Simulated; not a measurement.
# NaBa2ReO6, revPBE: a self-consistent calculation at fixed positions

Program: an electronic-structure code (development build), plane waves with its own PAW datasets. The cell is strained, with displaced atoms. It was generated, and needn't be a real material.

## Input

Lengths are in Å, energies in eV and positions fractional. Keys for the starting density, mixing and convergence are left out.

```yaml
crystal:
  lattice:
    - [0.031458, 4.077878, 4.098895]
    - [4.081948, 0.014216, 4.116137]
    - [4.11025, 4.123422, -0.014086]
  atoms:
    - { symbol: Na, position: [0.498902, 0.49853, 0.505765] }
    - { symbol: Ba, position: [0.24945, 0.248694, 0.247998] }
    - { symbol: Ba, position: [0.752769, 0.748049, 0.751321] }
    - { symbol: Re, position: [0.999095, 0.004504, 0.997813] }
    - { symbol: O, position: [0.77577, 0.21511, 0.230016] }
    - { symbol: O, position: [0.220747, 0.778581, 0.228322] }
    - { symbol: O, position: [0.225643, 0.769971, 0.777566] }
    - { symbol: O, position: [0.775908, 0.217675, 0.778704] }
    - { symbol: O, position: [0.229486, 0.22749, 0.773154] }
    - { symbol: O, position: [0.778068, 0.779084, 0.219821] }
kpoints:
  mp_grid: { grid: [4, 4, 4], shift: [0.0, 0.0, 0.0] }
magnetization:
  spin_polarized: false
scf:
  occupations: { method: fermi_dirac }
  lower_state_search: "off"
hamiltonian:
  pseudopotentials: { kind: paw }
  xc: revpbe
basis:
  ecutwfc: 420
```

## Result

- Free energy: -27698.1612 eV per cell, -2769.8161 eV per atom (its zero depends on the PAW datasets)
- Energy extrapolated to zero smearing: -27698.1612 eV per cell
- Valence electrons: 80
- k-points at the start of the run: 36
- Spin: not polarised

Electrons near each atom are the smooth valence density's integral over a sphere (radii in Å: Na 1.40, Ba 1.40, Re 1.40, O 0.95). The spheres may overlap, only waves up to 11 Å⁻¹ are summed, and the values aren't ionic charges.

| Atom | Electrons |
|---|---|
| Na 1 | 8.69 |
| Ba 2 | 7.38 |
| Ba 3 | 7.38 |
| Re 4 | 15.63 |
| O 5 | 5.81 |
| O 6 | 5.78 |
| O 7 | 5.78 |
| O 8 | 5.81 |
| O 9 | 5.77 |
| O 10 | 5.79 |

Long-wave Fourier components of the smooth valence density, as its integral over the cell times exp(-iG·r), in electrons:

| h k l | d, Å | Re | Im |
|---|---|---|---|
| 0 0 1 | 4.764 | 8.71 | 0.40 |
| 1 1 1 | 4.742 | 8.06 | 0.05 |
| 0 1 0 | 4.720 | 9.03 | -0.27 |
| 1 0 0 | 4.693 | 8.70 | -0.06 |
| 1 1 0 | 4.114 | 18.0 | 0.98 |
| 1 0 1 | 4.093 | 18.1 | -0.17 |
| 0 1 1 | 4.080 | 18.0 | -0.81 |
| 0 1 -1 | 2.913 | 12.9 | 0.74 |
| 1 1 2 | 2.911 | 12.7 | -0.06 |
| 1 2 1 | 2.898 | 12.7 | -0.34 |
| 1 0 -1 | 2.896 | 12.7 | 0.68 |
| 2 1 1 | 2.891 | 12.6 | 0.31 |
| 1 -1 0 | 2.869 | 12.7 | 0.55 |
| 1 1 -1 | 2.486 | -0.98 | -0.19 |

This state isn't known to be the ground state.
